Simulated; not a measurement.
# ClBi2O4Yb, a composed functional: a self-consistent calculation at fixed positions

Program: an electronic-structure code (development build), plane waves with its own PAW datasets. The cell is strained, with displaced atoms. It was generated, and needn't be a real material.

## Input

Lengths are in Å, energies in eV and positions fractional. Keys for the starting density, mixing and convergence are left out.

```yaml
crystal:
  lattice:
    - [3.790124, 0.084905, -0.014935]
    - [0.084905, 3.924962, -0.00172]
    - [-0.03456, -0.00398, 9.398884]
  atoms:
    - { symbol: Cl, position: [0.030644, 0.998593, 0.488644] }
    - { symbol: Bi, position: [0.473225, 0.509257, 0.710772] }
    - { symbol: Bi, position: [0.480019, 0.526274, 0.295692] }
    - { symbol: O, position: [0.474529, 0.99749, 0.848541] }
    - { symbol: O, position: [0.991657, 0.509972, 0.847483] }
    - { symbol: O, position: [0.536139, 0.95727, 0.14965] }
    - { symbol: O, position: [0.035979, 0.51214, 0.145053] }
    - { symbol: Yb, position: [0.002273, 0.011947, 0.980246] }
kpoints:
  mp_grid: { grid: [5, 5, 2], shift: [0.0, 0.0, 0.5] }
magnetization:
  spin_polarized: false
scf:
  occupations: { method: fermi_dirac }
  lower_state_search: standard
hamiltonian:
  pseudopotentials: { kind: paw }
  xc: { exchange: r2scan, correlation: pbe }
basis:
  ecutwfc: 500
```

## Result

- Free energy: -41984.6369 eV per cell, -5248.0796 eV per atom (its zero depends on the PAW datasets)
- Energy extrapolated to zero smearing: -41984.5319 eV per cell
- Valence electrons: 85
- k-points at the start of the run: 25
- Spin: not polarised

Electrons near each atom are the smooth valence density's integral over a sphere (radii in Å: Cl 1.28, Bi 1.40, O 0.95, Yb 1.40). The spheres may overlap, only waves up to 11 Å⁻¹ are summed, and the values aren't ionic charges.

| Atom | Electrons |
|---|---|
| Cl 1 | 6.23 |
| Bi 2 | 12.57 |
| Bi 3 | 12.58 |
| O 4 | 5.72 |
| O 5 | 5.71 |
| O 6 | 5.62 |
| O 7 | 5.62 |
| Yb 8 | 21.97 |

Long-wave Fourier components of the smooth valence density, as its integral over the cell times exp(-iG·r), in electrons:

| h k l | d, Å | Re | Im |
|---|---|---|---|
| 0 0 1 | 9.399 | 22.7 | 2.62 |
| 0 0 2 | 4.699 | -0.94 | 6.18 |
| 0 1 0 | 3.922 | 3.77 | 2.97 |
| 1 0 0 | 3.787 | 4.04 | -4.47 |
| 0 1 -1 | 3.620 | 16.1 | -2.43 |
| 0 1 1 | 3.619 | 20.4 | 1.08 |
| 1 0 -1 | 3.522 | 17.6 | -1.12 |
| 1 0 1 | 3.504 | 19.2 | 2.92 |
| 0 0 3 | 3.133 | 5.86 | 3.79 |
| 0 1 -2 | 3.012 | 31.6 | -7.44 |
| 0 1 2 | 3.010 | 33.5 | 1.10 |
| 1 0 -2 | 2.960 | 31.8 | -2.76 |
| 1 0 2 | 2.938 | 32.6 | 4.96 |
| 1 1 0 | 2.786 | 16.1 | -1.08 |

This state isn't known to be the ground state.
